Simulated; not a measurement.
# Zn4O8H4, PBE: a self-consistent calculation at fixed positions

Program: an electronic-structure code (development build), plane waves with its own PAW datasets. The cell is a known structure type with other elements put in, then strained and with its atoms displaced. It was generated, and needn't be a real material.

## Input

Lengths are in Å, energies in eV and positions fractional. Keys for the starting density, mixing and convergence are left out.

```yaml
crystal:
  lattice:
    - [10.523988, -0.053302, 0.321475]
    - [-0.016221, 3.00551, 0.074763]
    - [0.148244, 0.113292, 4.600337]
  atoms:
    - { symbol: Zn, position: [0.139949, 0.735082, 0.532303] }
    - { symbol: Zn, position: [0.361537, 0.249775, 0.049642] }
    - { symbol: Zn, position: [0.639234, 0.750537, 0.984275] }
    - { symbol: Zn, position: [0.860885, 0.260699, 0.488483] }
    - { symbol: O, position: [0.448659, 0.733655, 0.795641] }
    - { symbol: O, position: [0.053238, 0.246732, 0.293113] }
    - { symbol: O, position: [0.948867, 0.754257, 0.715862] }
    - { symbol: O, position: [0.550765, 0.257022, 0.224547] }
    - { symbol: H, position: [0.943981, 0.73794, 0.910777] }
    - { symbol: H, position: [0.5636, 0.244895, 0.412851] }
    - { symbol: H, position: [0.439237, 0.750008, 0.591536] }
    - { symbol: H, position: [0.068467, 0.247516, 0.108761] }
    - { symbol: O, position: [0.200773, 0.226458, 0.767404] }
    - { symbol: O, position: [0.300791, 0.75189, 0.260853] }
    - { symbol: O, position: [0.70642, 0.240952, 0.731993] }
    - { symbol: O, position: [0.798117, 0.74054, 0.227425] }
kpoints:
  mp_grid: { grid: [2, 6, 4], shift: [0.5, 0.0, 0.5] }
magnetization:
  spin_polarized: false
scf:
  occupations: { method: fermi_dirac }
  lower_state_search: "off"
hamiltonian:
  pseudopotentials: { kind: paw }
  xc: pbe
basis:
  ecutwfc: 420
```

## Result

- Free energy: -17870.9141 eV per cell, -1116.9321 eV per atom (its zero depends on the PAW datasets)
- Energy extrapolated to zero smearing: -17870.6864 eV per cell
- Valence electrons: 100
- k-points at the start of the run: 24
- Spin: not polarised

Electrons near each atom are the smooth valence density's integral over a sphere (radii in Å: Zn 1.40, O 0.95, H 0.66). The spheres may overlap, only waves up to 11 Å⁻¹ are summed, and the values aren't ionic charges.

| Atom | Electrons |
|---|---|
| Zn 1 | 11.76 |
| Zn 2 | 11.98 |
| Zn 3 | 11.73 |
| Zn 4 | 11.78 |
| O 5 | 5.83 |
| O 6 | 5.94 |
| O 7 | 5.91 |
| O 8 | 5.92 |
| H 9 | 1.26 |
| H 10 | 1.29 |
| H 11 | 1.09 |
| H 12 | 1.40 |
| O 13 | 5.51 |
| O 14 | 5.61 |
| O 15 | 5.57 |
| O 16 | 5.50 |

Long-wave Fourier components of the smooth valence density, as its integral over the cell times exp(-iG·r), in electrons:

| h k l | d, Å | Re | Im |
|---|---|---|---|
| 1 0 0 | 10.508 | 0.01 | -0.06 |
| 2 0 0 | 5.254 | -5.81 | 0.19 |
| 0 0 1 | 4.589 | -0.19 | -0.92 |
| 1 0 1 | 4.307 | -27.5 | 2.62 |
| 1 0 -1 | 4.112 | -24.8 | -2.47 |
| 2 0 1 | 3.570 | 4.29 | 0.05 |
| 3 0 0 | 3.502 | -0.44 | -0.74 |
| 2 0 -1 | 3.353 | -4.63 | 0.31 |
| 0 1 0 | 3.003 | -1.06 | -0.02 |
| 1 -1 0 | 2.897 | -0.10 | -0.24 |
| 1 1 0 | 2.877 | -0.02 | -0.58 |
| 3 0 1 | 2.873 | 24.1 | -2.79 |
| 3 0 -1 | 2.703 | 24.3 | 2.18 |
| 4 0 0 | 2.627 | -18.9 | -0.03 |

This state isn't known to be the ground state.
